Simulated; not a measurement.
# K2Li2S2O8, RPBE: a self-consistent calculation at fixed positions

Program: an electronic-structure code (development build), plane waves with its own PAW datasets. The cell is disordered. It was generated, and needn't be a real material.

## Input

Lengths are in Å, energies in eV and positions fractional. Keys for the starting density, mixing and convergence are left out.

```yaml
crystal:
  lattice:
    - [4.934764, 0.205598, -0.862049]
    - [-0.185129, 6.668159, 0.082197]
    - [-0.166916, 0.721552, 6.377724]
  atoms:
    - { symbol: K, position: [0.13376, 0.738404, 0.238115] }
    - { symbol: K, position: [0.943433, 0.265751, 0.014673] }
    - { symbol: Li, position: [0.346794, 0.406111, 0.642211] }
    - { symbol: Li, position: [0.470997, 0.078435, 0.47056] }
    - { symbol: S, position: [0.583866, 0.421999, 0.289216] }
    - { symbol: S, position: [0.057525, 0.682491, 0.734731] }
    - { symbol: O, position: [0.165602, 0.960509, 0.842421] }
    - { symbol: O, position: [0.723011, 0.656006, 0.906147] }
    - { symbol: O, position: [0.025442, 0.970731, 0.54471] }
    - { symbol: O, position: [0.94578, 0.262184, 0.523685] }
    - { symbol: O, position: [0.680268, 0.739087, 0.424274] }
    - { symbol: O, position: [0.772688, 0.484686, 0.595752] }
    - { symbol: O, position: [0.375839, 0.512328, 0.969181] }
    - { symbol: O, position: [0.591078, 0.97092, 0.177412] }
kpoints:
  mp_grid: { grid: [4, 3, 3], shift: [0.5, 0.0, 0.5] }
magnetization:
  spin_polarized: false
scf:
  occupations: { method: fermi_dirac }
  lower_state_search: "off"
hamiltonian:
  pseudopotentials: { kind: paw }
  xc: rpbe
basis:
  ecutwfc: 420
```

## Result

- Free energy: -9839.1368 eV per cell, -702.7955 eV per atom (its zero depends on the PAW datasets)
- Energy extrapolated to zero smearing: -9839.0722 eV per cell
- Valence electrons: 84
- k-points at the start of the run: 18
- Spin: not polarised

Electrons near each atom are the smooth valence density's integral over a sphere (radii in Å: K 1.40, Li 1.40, S 1.32, O 0.95). The spheres may overlap, only waves up to 11 Å⁻¹ are summed, and the values aren't ionic charges.

| Atom | Electrons |
|---|---|
| K 1 | 7.89 |
| K 2 | 7.86 |
| Li 3 | 2.60 |
| Li 4 | 2.45 |
| S 5 | 5.03 |
| S 6 | 5.00 |
| O 7 | 5.31 |
| O 8 | 5.29 |
| O 9 | 5.32 |
| O 10 | 5.35 |
| O 11 | 5.29 |
| O 12 | 5.42 |
| O 13 | 5.41 |
| O 14 | 5.29 |

Long-wave Fourier components of the smooth valence density, as the integral over the cell of the density times exp(-iG·r), in electrons:

| h k l | d, Å | Re | Im |
|---|---|---|---|
| 0 1 0 | 6.614 | -6.15 | 7.75 |
| 0 0 1 | 6.248 | -2.10 | -0.03 |
| 1 0 0 | 4.917 | 9.97 | 6.69 |
| 0 1 1 | 4.869 | -1.17 | -2.95 |
| 1 0 -1 | 4.292 | -6.77 | -16.5 |
| 0 1 -1 | 4.273 | -4.64 | 4.98 |
| 1 1 0 | 4.017 | 8.05 | -9.57 |
| 1 -1 0 | 3.879 | 3.84 | -3.69 |
| 1 -1 -1 | 3.698 | -8.33 | -1.50 |
| 1 0 1 | 3.543 | -0.69 | 2.35 |
| 1 1 -1 | 3.510 | -5.91 | 0.36 |
| 0 2 0 | 3.307 | 1.62 | 2.41 |
| 1 1 1 | 3.262 | 8.42 | 4.37 |
| 0 0 2 | 3.124 | 9.99 | 0.27 |

This state isn't known to be the ground state.
